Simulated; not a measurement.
# Pt4Na2, r2SCAN: a self-consistent calculation at fixed positions

Program: an electronic-structure code (development build), plane waves with its own PAW datasets. The cell is strained, with displaced atoms. It was generated, and needn't be a real material.

## Input

Lengths are in Å, energies in eV and positions fractional. Keys for the starting density, mixing and convergence are left out.

```yaml
crystal:
  lattice:
    - [-0.028759, 3.653733, 3.881956]
    - [3.878188, -0.033451, 3.886648]
    - [3.789405, 3.569643, 0.055332]
  atoms:
    - { symbol: Pt, position: [0.495279, 0.489031, 0.512968] }
    - { symbol: Pt, position: [0.997255, 0.50134, 0.499551] }
    - { symbol: Pt, position: [0.502198, 0.497152, 0.999008] }
    - { symbol: Pt, position: [0.514692, 0.000923, 0.498603] }
    - { symbol: Na, position: [0.127674, 0.130603, 0.118172] }
    - { symbol: Na, position: [0.875784, 0.876793, 0.866173] }
kpoints:
  mp_grid: { grid: [4, 4, 4], shift: [0.5, 0.5, 0.0] }
magnetization:
  spin_polarized: false
scf:
  occupations: { method: fermi_dirac }
  lower_state_search: "off"
hamiltonian:
  pseudopotentials: { kind: paw }
  xc: r2scan
basis:
  ecutwfc: 500
```

## Result

- Free energy: -53126.8977 eV per cell, -8854.4829 eV per atom (its zero depends on the PAW datasets)
- Energy extrapolated to zero smearing: -53126.8602 eV per cell
- Valence electrons: 90
- k-points at the start of the run: 32
- Spin: not polarised

Electrons near each atom are the smooth valence density's integral over a sphere (radii in Å: Pt 1.40, Na 1.40). The spheres may overlap, only waves up to 11 Å⁻¹ are summed, and the values aren't ionic charges.

| Atom | Electrons |
|---|---|
| Pt 1 | 17.10 |
| Pt 2 | 17.06 |
| Pt 3 | 17.13 |
| Pt 4 | 17.07 |
| Na 5 | 8.36 |
| Na 6 | 8.37 |

Long-wave Fourier components of the smooth valence density, as its integral over the cell times exp(-iG·r), in electrons:

| h k l | d, Å | Re | Im |
|---|---|---|---|
| 0 1 0 | 4.405 | -17.5 | -1.44 |
| 1 0 0 | 4.401 | -17.4 | 1.20 |
| 1 1 1 | 4.351 | 17.0 | -1.35 |
| 0 0 1 | 4.269 | -17.1 | 1.58 |
| 1 1 0 | 3.856 | -0.28 | 2.53 |
| 0 1 1 | 3.846 | -0.26 | -0.60 |
| 1 0 1 | 3.627 | -0.23 | -1.88 |
| 1 2 1 | 2.745 | -12.7 | -0.30 |
| 1 0 -1 | 2.702 | 12.4 | -0.61 |
| 1 -1 0 | 2.681 | 12.5 | 0.05 |
| 2 1 1 | 2.660 | -12.3 | 2.44 |
| 0 1 -1 | 2.624 | 12.2 | 0.43 |
| 1 1 2 | 2.598 | -12.3 | -0.62 |
| 0 2 1 | 2.335 | -24.9 | 0.01 |

This state isn't known to be the ground state.
